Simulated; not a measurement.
# Bi2V2O8, PBE +U: a self-consistent calculation at fixed positions

Program: an electronic-structure code (development build), plane waves with its own PAW datasets. The cell matches entry 9013436 of the Crystallography Open Database, at 1.026 times its volume per atom.

## Input

Lengths are in Å, energies in eV and positions fractional. Keys for the starting density, mixing and convergence are left out.

```yaml
crystal:
  lattice:
    - [-2.64750953, 2.56405304, 5.9038359]
    - [2.64750953, -2.56405304, 5.9038359]
    - [2.61224679, 2.56405304, -5.9038359]
  atoms:
    - { symbol: Bi, position: [0.8863, 0.6363, 0.25] }
    - { symbol: Bi, position: [0.1137, 0.3637, 0.75] }
    - { symbol: V, position: [0.389, 0.139, 0.25] }
    - { symbol: V, position: [0.611, 0.861, 0.75] }
    - { symbol: O, position: [0.7201, 0.3617, 0.6612] }
    - { symbol: O, position: [0.2005, 0.0589, 0.8388] }
    - { symbol: O, position: [0.2799, 0.6383, 0.3388] }
    - { symbol: O, position: [0.7995, 0.9411, 0.1612] }
    - { symbol: O, position: [0.8287, 0.7108, 0.6433] }
    - { symbol: O, position: [0.5675, 0.1854, 0.8567] }
    - { symbol: O, position: [0.1713, 0.2892, 0.3567] }
    - { symbol: O, position: [0.4325, 0.8146, 0.1433] }
kpoints:
  mp_grid: { grid: [4, 4, 5], shift: [0.0, 0.0, 0.0] }
magnetization:
  spin_polarized: true
scf:
  occupations: { method: fermi_dirac }
hamiltonian:
  pseudopotentials: { kind: paw }
  xc: pbe
  hubbard:
    projectors: all-electron-ortho-atomic
    sites: [{ species: V, l: d, u_eff: 5.92 }]
basis:
  ecutwfc: 420
```

## Result

- Free energy: -35147.8708 eV per cell, -2928.9892 eV per atom (its zero depends on the PAW datasets)
- Energy extrapolated to zero smearing: -35147.8708 eV per cell
- Valence electrons: 104
- k-points at the start of the run: 42
- Spin: collinear, with every site's spin moment under 0.01 μB

Electrons near each atom are the smooth valence density's integral over a sphere (radii in Å: Bi 1.40, V 1.40, O 0.95). The spheres may overlap, only waves up to 11 Å⁻¹ are summed, and the values aren't ionic charges.

| Atom | Electrons |
|---|---|
| Bi 1 | 12.52 |
| Bi 2 | 12.52 |
| V 3 | 14.10 |
| V 4 | 14.10 |
| O 5 | 5.74 |
| O 6 | 5.74 |
| O 7 | 5.74 |
| O 8 | 5.74 |
| O 9 | 5.64 |
| O 10 | 5.64 |
| O 11 | 5.64 |
| O 12 | 5.64 |

Long-wave Fourier components of the smooth valence density, as its integral over the cell times exp(-iG·r), in electrons:

| h k l | d, Å | Re | Im |
|---|---|---|---|
| 1 1 -1 | 5.904 | -9.05 | 0.00 |
| 0 1 0 | 4.804 | 3.60 | 0.00 |
| 1 0 -1 | 4.804 | 3.60 | 0.00 |
| 0 1 -1 | 4.704 | 2.65 | 0.00 |
| 1 0 0 | 4.704 | -2.65 | 0.00 |
| 1 2 -1 | 3.151 | -7.22 | 0.00 |
| 2 1 -2 | 3.151 | -7.22 | 0.00 |
| 0 2 -1 | 3.126 | 31.7 | 0.00 |
| 2 0 -1 | 3.126 | -31.7 | 0.00 |
| 1 2 -2 | 3.122 | 10.7 | 0.00 |
| 2 1 -1 | 3.122 | -10.7 | 0.00 |
| 1 1 0 | 3.110 | -33.6 | 0.00 |
| 1 1 -2 | 3.110 | 33.6 | 0.00 |
| 2 2 -2 | 2.952 | -15.6 | 0.00 |

This state isn't known to be the ground state.
